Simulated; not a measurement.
# SrFe2As2, PBE with spin-orbit coupling: a self-consistent calculation at fixed positions

Program: an electronic-structure code (development build), plane waves with its own PAW datasets. The cell is strained, with displaced atoms. It was generated, and needn't be a real material.

## Input

Lengths are in Å, energies in eV and positions fractional. Keys for the starting density, mixing and convergence are left out.

```yaml
crystal:
  lattice:
    - [-2.830467, 2.89804, -0.064985]
    - [0.021696, 2.775146, 6.116519]
    - [2.794344, 2.861518, -0.028913]
  atoms:
    - { symbol: Sr, position: [0.008576, 0.987467, 0.987482] }
    - { symbol: Fe, position: [0.738716, 0.493065, 0.261075], spin: 4, spin_axis: [-0.69863, 0.71531, -0.01604] }
    - { symbol: Fe, position: [0.207857, 0.520693, 0.722121], spin: 4, spin_axis: [-0.69863, 0.71531, -0.01604] }
    - { symbol: As, position: [0.655992, 0.709488, 0.682952] }
    - { symbol: As, position: [0.356637, 0.282557, 0.332261] }
kpoints:
  mp_grid: { grid: [5, 3, 5], shift: [0.5, 0.0, 0.5] }
magnetization:
  noncollinear: true
  spin_orbit: true
scf:
  occupations: { method: fermi_dirac }
hamiltonian:
  pseudopotentials: { kind: paw_fr }
  xc: pbe
basis:
  ecutwfc: 420
```

## Result

- Free energy: -22221.0853 eV per cell, -4444.2171 eV per atom (its zero depends on the PAW datasets)
- Energy extrapolated to zero smearing: -22221.0085 eV per cell
- Valence electrons: 72
- k-points at the start of the run: 75
- Spin: spinor wavefunctions
- Total spin moment of the cell: about (-0.1, 0.0, 0.0) μB

Electrons near each atom are the smooth valence density's integral over a sphere (radii in Å: Sr 1.40, Fe 1.40, As 1.40). The spheres may overlap, only waves up to 11 Å⁻¹ are summed, and the values aren't ionic charges. The spin moments are the program's own, under a smooth weight round each atom that overlaps its neighbours', so an atom can show some of a neighbour's spin and they needn't add up to the total.

| Atom | Electrons | Spin moment (x, y, z), μB |
|---|---|---|
| Sr 1 | 8.03 | 0.00, 0.00, 0.00 |
| Fe 2 | 15.78 | 1.43, 0.98, -0.38 |
| Fe 3 | 15.79 | -1.48, -1.01, 0.40 |
| As 4 | 14.44 | -0.01, -0.01, 0.00 |
| As 5 | 14.26 | 0.00, 0.00, 0.00 |

Long-wave Fourier components of the smooth valence density, as its integral over the cell times exp(-iG·r), in electrons:

| h k l | d, Å | Re | Im |
|---|---|---|---|
| 0 1 0 | 6.161 | -27.4 | 1.74 |
| 1 0 0 | 3.883 | -5.27 | 0.64 |
| 0 0 1 | 3.819 | -7.72 | 0.81 |
| 1 1 0 | 3.810 | -9.47 | 0.33 |
| 0 1 1 | 3.787 | -11.0 | 1.34 |
| 0 2 0 | 3.080 | 8.98 | -2.16 |
| 1 -1 0 | 2.931 | 18.6 | -2.67 |
| 0 1 -1 | 2.885 | 28.0 | 0.94 |
| 1 1 1 | 2.878 | 1.60 | -4.68 |
| 0 2 1 | 2.845 | 20.8 | 1.00 |
| 1 2 0 | 2.838 | 19.7 | 0.47 |
| 1 0 -1 | 2.812 | 1.43 | -2.95 |
| 1 0 1 | 2.642 | 15.7 | 5.37 |
| 1 2 1 | 2.575 | 24.5 | 3.48 |

This state isn't known to be the ground state.
